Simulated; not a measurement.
# Pb2Ni2O6, PBE: a self-consistent calculation at fixed positions

Program: an electronic-structure code (development build), plane waves with its own PAW datasets. The cell is a known structure type with other elements put in, at an estimated volume. It was generated, and needn't be a real material.

## Input

Lengths are in Å, energies in eV and positions fractional. Keys for the starting density, mixing and convergence are left out.

```yaml
crystal:
  lattice:
    - [7.40843385, 0.0, 0.0]
    - [0.0, 3.70421692, 0.0]
    - [0.0, 0.0, 4.55423028]
  atoms:
    - { symbol: Pb, position: [0.0, 0.0, 0.0] }
    - { symbol: Pb, position: [0.5, 0.0, 0.0] }
    - { symbol: Ni, position: [0.25, 0.5, 0.5668] }
    - { symbol: Ni, position: [0.75, 0.5, 0.5668] }
    - { symbol: O, position: [0.25, 0.5, 0.2102] }
    - { symbol: O, position: [0.75, 0.5, 0.2102] }
    - { symbol: O, position: [0.25, 0.0, 0.6889] }
    - { symbol: O, position: [0.75, 0.0, 0.6889] }
    - { symbol: O, position: [0.0, 0.5, 0.6889] }
    - { symbol: O, position: [0.5, 0.5, 0.6889] }
kpoints:
  mp_grid: { grid: [3, 5, 4], shift: [0.0, 0.5, 0.0] }
magnetization:
  spin_polarized: true
  magnetic_field: 9.47
scf:
  occupations: { method: fermi_dirac }
hamiltonian:
  pseudopotentials: { kind: paw }
  xc: pbe
basis:
  ecutwfc: 420
```

## Result

- Free energy: -38888.2269 eV per cell, -3888.8227 eV per atom (its zero depends on the PAW datasets)
- Energy extrapolated to zero smearing: -38888.0912 eV per cell
- Valence electrons: 100
- k-points at the start of the run: 18
- Spin: collinear
- Total spin moment of the cell: about 1.3 μB

Electrons near each atom are the smooth valence density's integral over a sphere (radii in Å: Pb 1.40, Ni 1.38, O 0.95). The spheres may overlap, only waves up to 11 Å⁻¹ are summed, and the values aren't ionic charges. The spin moments are the program's own, from other spheres that don't overlap.

| Atom | Electrons | Spin moment, μB |
|---|---|---|
| Pb 1 | 11.94 | 0.01 |
| Pb 2 | 11.94 | 0.01 |
| Ni 3 | 18.98 | 0.30 |
| Ni 4 | 18.98 | 0.30 |
| O 5 | 5.65 | 0.15 |
| O 6 | 5.65 | 0.15 |
| O 7 | 5.64 | 0.03 |
| O 8 | 5.64 | 0.03 |
| O 9 | 5.64 | 0.04 |
| O 10 | 5.64 | 0.04 |

Long-wave Fourier components of the smooth valence density, as its integral over the cell times exp(-iG·r), in electrons:

| h k l | d, Å | Re | Im |
|---|---|---|---|
| 0 0 1 | 4.554 | -13.3 | 21.9 |
| 2 0 0 | 3.704 | -21.1 | 0.00 |
| 0 1 0 | 3.704 | -21.1 | 0.00 |
| 2 0 1 | 2.874 | 36.1 | -2.34 |
| 2 0 -1 | 2.874 | 36.1 | 2.34 |
| 0 1 1 | 2.874 | 36.1 | -2.34 |
| 0 1 -1 | 2.874 | 36.1 | 2.34 |
| 2 1 0 | 2.619 | 29.7 | 0.00 |
| 2 -1 0 | 2.619 | 29.7 | 0.00 |
| 0 0 2 | 2.277 | 9.66 | -30.4 |
| 2 1 1 | 2.271 | -3.36 | -10.6 |
| 2 1 -1 | 2.271 | -3.36 | 10.6 |
| 2 -1 1 | 2.271 | -3.36 | -10.6 |
| 2 -1 -1 | 2.271 | -3.36 | 10.6 |

This state isn't known to be the ground state.
